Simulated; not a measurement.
# Zn9CdC4, a composed functional: a self-consistent calculation at fixed positions

Program: an electronic-structure code (development build), plane waves with its own PAW datasets. The cell is a crystal's, with a point defect. It was generated, and needn't be a real material.

## Input

Lengths are in Å, energies in eV and positions fractional. Keys for the starting density, mixing and convergence are left out.

```yaml
crystal:
  lattice:
    - [0.111118, 4.803358, 0.054831]
    - [5.896432, -2.260281, -0.056005]
    - [0.722914, -0.043796, -5.386302]
  atoms:
    - { symbol: Zn, position: [0.165614, 0.205168, 0.569614] }
    - { symbol: Zn, position: [0.967282, 0.789575, 0.92029] }
    - { symbol: Cd, position: [0.823598, 0.790874, 0.443028] }
    - { symbol: Zn, position: [0.997568, 0.195693, 0.073811] }
    - { symbol: Zn, position: [0.82245, 0.451781, 0.682843] }
    - { symbol: Zn, position: [0.389384, 0.559048, 0.813553] }
    - { symbol: Zn, position: [0.197836, 0.555596, 0.27463] }
    - { symbol: Zn, position: [0.616927, 0.437517, 0.201045] }
    - { symbol: Zn, position: [0.564717, 0.995074, 0.73729] }
    - { symbol: Zn, position: [0.41889, 0.010232, 0.256133] }
    - { symbol: C, position: [0.425424, 0.220269, 0.917393] }
    - { symbol: C, position: [0.19848, 0.774686, 0.568493] }
    - { symbol: C, position: [0.581912, 0.778913, 0.08111] }
    - { symbol: C, position: [0.809717, 0.211732, 0.435712] }
kpoints:
  mp_grid: { grid: [4, 3, 4], shift: [0.5, 0.0, 0.0] }
magnetization:
  spin_polarized: false
scf:
  occupations: { method: fermi_dirac, width: 0.033 }
  lower_state_search: "off"
hamiltonian:
  pseudopotentials: { kind: paw }
  xc: { exchange: { pbe: 0.68, slater: 0.32 }, correlation: pbe }
basis:
  ecutwfc: 420
```

## Result

- Free energy: -38732.9496 eV per cell, -2766.6393 eV per atom (its zero depends on the PAW datasets)
- Energy extrapolated to zero smearing: -38732.9430 eV per cell
- Valence electrons: 144
- k-points at the start of the run: 24
- Spin: not polarised

Electrons near each atom are the smooth valence density's integral over a sphere (radii in Å: Zn 1.40, Cd 1.40, C 1.06). The spheres may overlap, only waves up to 11 Å⁻¹ are summed, and the values aren't ionic charges.

| Atom | Electrons |
|---|---|
| Zn 1 | 11.86 |
| Zn 2 | 11.68 |
| Cd 3 | 19.41 |
| Zn 4 | 11.50 |
| Zn 5 | 11.86 |
| Zn 6 | 11.85 |
| Zn 7 | 11.78 |
| Zn 8 | 11.82 |
| Zn 9 | 11.93 |
| Zn 10 | 11.85 |
| C 11 | 3.70 |
| C 12 | 3.88 |
| C 13 | 3.78 |
| C 14 | 3.84 |

Long-wave Fourier components of the smooth valence density, as its integral over the cell times exp(-iG·r), in electrons:

| h k l | d, Å | Re | Im |
|---|---|---|---|
| 0 1 0 | 5.890 | -2.46 | 7.11 |
| 0 0 1 | 5.382 | -7.35 | -2.33 |
| 1 0 0 | 4.523 | 3.30 | 7.24 |
| 1 -1 0 | 4.369 | 8.27 | -1.00 |
| 0 1 1 | 4.279 | -4.12 | -4.91 |
| 0 1 -1 | 3.724 | -2.78 | -4.80 |
| 1 -1 -1 | 3.519 | -1.03 | 4.35 |
| 1 0 1 | 3.518 | -8.48 | -5.81 |
| 1 0 -1 | 3.410 | -3.60 | -5.96 |
| 1 -1 1 | 3.278 | -3.86 | 1.84 |
| 1 1 0 | 3.115 | -11.8 | 2.89 |
| 1 -2 0 | 2.968 | -11.9 | -6.32 |
| 0 2 0 | 2.945 | 0.91 | -0.53 |
| 1 1 1 | 2.815 | 17.3 | -1.89 |

This state isn't known to be the ground state.
